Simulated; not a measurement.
# SiCH4, PBE: a self-consistent calculation at fixed positions

Program: an electronic-structure code (development build), plane waves with its own PAW datasets. The system is an isolated atom, molecule or cluster in a periodic box.

## Input

Lengths are in Å, energies in eV and positions fractional. Keys for the starting density, mixing and convergence are left out.

```yaml
crystal:
  lattice:
    - [10.181505, 0.0, 0.0]
    - [0.0, 11.233872, 0.0]
    - [0.0, 0.0, 12.20002]
  atoms:
    - { symbol: Si, position: [0.498626795, 0.519545402, 0.443172784] }
    - { symbol: C, position: [0.493861283, 0.458611254, 0.555047291] }
    - { symbol: H, position: [0.568760924, 0.609158543, 0.406215805] }
    - { symbol: H, position: [0.433380713, 0.439133749, 0.35988981] }
    - { symbol: H, position: [0.431239076, 0.390841457, 0.583540679] }
    - { symbol: H, position: [0.54665043, 0.505929832, 0.64011019] }
kpoints:
  mp_grid: { grid: [1, 1, 1], shift: [0.0, 0.0, 0.0] }
magnetization:
  spin_polarized: false
scf:
  occupations: { method: fermi_dirac }
  lower_state_search: "off"
hamiltonian:
  pseudopotentials: { kind: paw }
  xc: pbe
basis:
  ecutwfc: 420
```

## Result

- Free energy: -947.0292 eV per cell, -157.8382 eV per atom (its zero depends on the PAW datasets)
- Energy extrapolated to zero smearing: -947.0292 eV per cell
- Valence electrons: 12
- k-points at the start of the run: 1
- Spin: not polarised

Electrons near each atom are the smooth valence density's integral over a sphere (radii in Å: Si 1.40, C 1.06, H 0.66). The spheres may overlap, only waves up to 11 Å⁻¹ are summed, and the values aren't ionic charges.

| Atom | Electrons |
|---|---|
| Si 1 | 4.68 |
| C 2 | 4.34 |
| H 3 | 0.82 |
| H 4 | 0.70 |
| H 5 | 0.90 |
| H 6 | 0.67 |

Long-wave Fourier components of the smooth valence density, as its integral over the cell times exp(-iG·r), in electrons:

| h k l | d, Å | Re | Im |
|---|---|---|---|
| 0 0 1 | 12.200 | -10.0 | 0.00 |
| 0 1 0 | 11.234 | -10.7 | -0.95 |
| 1 0 0 | 10.181 | -10.9 | -0.30 |
| 0 1 1 | 8.264 | 9.72 | 0.71 |
| 0 1 -1 | 8.264 | 8.20 | 0.90 |
| 1 0 1 | 7.817 | 9.10 | 0.13 |
| 1 0 -1 | 7.817 | 9.22 | 0.34 |
| 1 1 0 | 7.544 | 9.16 | 1.18 |
| 1 -1 0 | 7.544 | 10.4 | -0.62 |
| 1 1 1 | 6.416 | -8.28 | -0.67 |
| 1 1 -1 | 6.416 | -7.14 | -1.31 |
| 1 -1 1 | 6.416 | -7.88 | 0.57 |
| 1 -1 -1 | 6.416 | -9.51 | 0.51 |
| 0 0 2 | 6.100 | 5.46 | -0.35 |

This state isn't known to be the ground state.
